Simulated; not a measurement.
# Ti2N2S2, a composed functional: a self-consistent calculation at fixed positions

Program: an electronic-structure code (development build), plane waves with its own PAW datasets. The cell is a known structure type with other elements put in, at an estimated volume. It was generated, and needn't be a real material.

## Input

Lengths are in Å, energies in eV and positions fractional. Keys for the starting density, mixing and convergence are left out.

```yaml
crystal:
  lattice:
    - [3.631977, 0.0, 0.0]
    - [0.0, 3.0974, 0.0]
    - [0.0, 0.0, 7.706044]
  atoms:
    - { symbol: Ti, position: [0.0, 0.5, 0.08], spin: 1.0 }
    - { symbol: Ti, position: [0.5, 0.0, 0.92], spin: 1.0 }
    - { symbol: "N", position: [0.0, 0.0, 0.95] }
    - { symbol: "N", position: [0.5, 0.5, 0.05] }
    - { symbol: S, position: [0.0, 0.0, 0.33] }
    - { symbol: S, position: [0.5, 0.5, 0.67] }
kpoints:
  mp_grid: { grid: [3, 4, 1], shift: [0, 0, 0] }
magnetization:
  spin_polarized: true
scf:
  occupations: { method: fermi_dirac }
hamiltonian:
  pseudopotentials: { kind: paw }
  xc:
    exchange: pbe
    correlation: pbe
    exx: [{ coeff: 0.312, omega: 0.49 }, { coeff: 0.115 }]
basis:
  ecutwfc: 420
```

## Result

The hybrid ran on the mesh above. Its free energy and density were then corrected to a 5×6×3 mesh, by adding the change that a PBE run showed between the two meshes.

- Free energy: -7574.0516 eV per cell, -1262.3419 eV per atom (its zero depends on the PAW datasets)
- Valence electrons: 46
- k-points at the start of the run: 6
- Spin: collinear
- Total spin moment of the cell: about 0.5 μB

Electrons near each atom are the smooth valence density's integral over a sphere (radii in Å: Ti 1.40, N 1.02, S 1.32). The spheres may overlap, only waves up to 11 Å⁻¹ are summed, and the values aren't ionic charges. The spin moments are the program's own, from other spheres that don't overlap.

| Atom | Electrons | Spin moment, μB |
|---|---|---|
| Ti 1 | 12.85 | 0.01 |
| Ti 2 | 12.85 | 0.01 |
| N 3 | 5.43 | -0.01 |
| N 4 | 5.43 | -0.01 |
| S 5 | 5.08 | 0.17 |
| S 6 | 5.08 | 0.17 |

Long-wave Fourier components of the smooth valence density, as its integral over the cell times exp(-iG·r), in electrons:

| h k l | d, Å | Re | Im |
|---|---|---|---|
| 0 0 1 | 7.706 | 22.9 | 0.00 |
| 0 0 2 | 3.853 | 11.9 | 0.00 |
| 1 0 1 | 3.285 | 0.00 | -10.3 |
| 1 0 -1 | 3.285 | 0.00 | 10.3 |
| 0 1 1 | 2.874 | 0.00 | 4.55 |
| 0 1 -1 | 2.874 | 0.00 | -4.55 |
| 1 0 2 | 2.643 | 0.00 | -4.13 |
| 1 0 -2 | 2.643 | 0.00 | 4.13 |
| 0 0 3 | 2.569 | 7.99 | 0.00 |
| 0 1 2 | 2.414 | 0.00 | 16.0 |
| 0 1 -2 | 2.414 | 0.00 | -16.0 |
| 1 1 0 | 2.357 | -2.97 | 0.00 |
| 1 -1 0 | 2.357 | -2.97 | 0.00 |
| 1 1 1 | 2.254 | -5.93 | 0.00 |

This state isn't known to be the ground state.
